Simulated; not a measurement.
# YNaS2, a composed functional: a self-consistent calculation at fixed positions

Program: an electronic-structure code (development build), plane waves with its own PAW datasets. The cell matches entry 2019542 of the Crystallography Open Database, at 1.031 times its volume per atom.

## Input

Lengths are in Å, energies in eV and positions fractional. Keys for the starting density, mixing and convergence are left out.

```yaml
crystal:
  lattice:
    - [4.001298, 0.0, 0.0]
    - [-2.000649, 3.465229, 0.0]
    - [-2.000649, 1.155076, 6.690718]
  atoms:
    - { symbol: "Y", position: [0.5, 0.5, 0.5] }
    - { symbol: Na, position: [0.0, 0.0, 0.0] }
    - { symbol: S, position: [0.2426, 0.7574, 0.7278] }
    - { symbol: S, position: [0.7574, 0.2426, 0.2722] }
kpoints:
  mp_grid: { grid: [5, 5, 3], shift: [0.0, 0.0, 0.5] }
magnetization:
  spin_polarized: false
scf:
  occupations: { method: methfessel_paxton, width: 0.263 }
  lower_state_search: "off"
hamiltonian:
  pseudopotentials: { kind: paw }
  xc: { exchange: r2scan, correlation: pbe }
basis:
  ecutwfc: 500
```

## Result

- Free energy: -7168.5971 eV per cell, -1792.1493 eV per atom (its zero depends on the PAW datasets)
- Energy extrapolated to zero smearing: -7168.5971 eV per cell
- Valence electrons: 32
- k-points at the start of the run: 24
- Spin: not polarised

Electrons near each atom are the smooth valence density's integral over a sphere (radii in Å: Y 1.40, Na 1.40, S 1.32). The spheres may overlap, only waves up to 11 Å⁻¹ are summed, and the values aren't ionic charges.

| Atom | Electrons |
|---|---|
| Y 1 | 8.75 |
| Na 2 | 8.22 |
| S 3 | 5.44 |
| S 4 | 5.44 |

Long-wave Fourier components of the smooth valence density, as its integral over the cell times exp(-iG·r), in electrons:

| h k l | d, Å | Re | Im |
|---|---|---|---|
| 0 0 1 | 6.691 | -2.25 | 0.00 |
| 0 1 0 | 3.415 | 1.39 | 0.00 |
| 1 0 0 | 3.415 | 1.39 | 0.00 |
| 1 -1 -1 | 3.415 | 1.39 | 0.00 |
| 0 0 2 | 3.345 | 6.62 | 0.00 |
| 0 1 1 | 3.276 | 6.36 | 0.00 |
| 1 -1 0 | 3.276 | 6.36 | 0.00 |
| 1 0 -1 | 3.276 | 6.36 | 0.00 |
| 0 1 -1 | 2.851 | 16.2 | 0.00 |
| 1 0 1 | 2.851 | 16.2 | 0.00 |
| 1 -1 -2 | 2.851 | 16.2 | 0.00 |
| 0 1 2 | 2.623 | 2.85 | 0.00 |
| 1 0 -2 | 2.623 | 2.85 | 0.00 |
| 1 -1 1 | 2.623 | 2.85 | 0.00 |

This state isn't known to be the ground state.
